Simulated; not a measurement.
# Ge2Al2Nd, PBE: a self-consistent calculation at fixed positions

Program: an electronic-structure code (development build), plane waves with its own PAW datasets. The cell is a slab in vacuum. It was generated, and needn't be a real material.

## Input

Lengths are in Å, energies in eV and positions fractional. Keys for the starting density, mixing and convergence are left out.

```yaml
crystal:
  lattice:
    - [6.733459, 0.0, 0.0]
    - [-0.050521, -4.227443, 0.0]
    - [0.0, 0.0, 12.268041]
  atoms:
    - { symbol: Ge, position: [0.266045, 0.428073, 0.048405] }
    - { symbol: Ge, position: [0.735989, 0.911935, 0.149626] }
    - { symbol: Al, position: [0.640895, 0.420824, 0.051758] }
    - { symbol: Al, position: [0.357683, 0.914634, 0.144779] }
    - { symbol: Nd, position: [0.008434, 0.410868, 0.244222] }
kpoints:
  mp_grid: { grid: [3, 4, 1], shift: [0.5, 0.5, 0.0] }
magnetization:
  spin_polarized: false
scf:
  occupations: { method: fermi_dirac }
  lower_state_search: "off"
hamiltonian:
  pseudopotentials: { kind: paw }
  xc: pbe
basis:
  ecutwfc: 420
```

## Result

- Free energy: -16992.6669 eV per cell, -3398.5334 eV per atom (its zero depends on the PAW datasets)
- Energy extrapolated to zero smearing: -16992.3003 eV per cell
- Valence electrons: 48
- k-points at the start of the run: 6
- Spin: not polarised

Electrons near each atom are the smooth valence density's integral over a sphere (radii in Å: Ge 1.40, Al 1.40, Nd 1.40). The spheres may overlap, only waves up to 11 Å⁻¹ are summed, and the values aren't ionic charges.

| Atom | Electrons |
|---|---|
| Ge 1 | 12.97 |
| Ge 2 | 13.05 |
| Al 3 | 2.02 |
| Al 4 | 2.10 |
| Nd 5 | 11.51 |

Long-wave Fourier components of the smooth valence density, as its integral over the cell times exp(-iG·r), in electrons:

| h k l | d, Å | Re | Im |
|---|---|---|---|
| 0 0 1 | 12.268 | 26.0 | -31.3 |
| 1 0 0 | 6.733 | 6.40 | -0.71 |
| 0 0 2 | 6.134 | -3.80 | -23.5 |
| 1 0 1 | 5.902 | 1.90 | -12.5 |
| 1 0 -1 | 5.902 | -8.24 | 4.19 |
| 1 0 2 | 4.534 | -6.70 | -9.26 |
| 1 0 -2 | 4.534 | -14.7 | -13.6 |
| 0 1 0 | 4.227 | -8.04 | -3.63 |
| 0 0 3 | 4.089 | -5.47 | -4.86 |
| 0 1 1 | 3.997 | -5.63 | 0.62 |
| 0 1 -1 | 3.997 | -3.64 | -3.70 |
| 1 -1 0 | 3.600 | 3.33 | 22.0 |
| 1 1 0 | 3.561 | -16.2 | 13.6 |
| 1 0 3 | 3.495 | -4.73 | -5.66 |

This state isn't known to be the ground state.
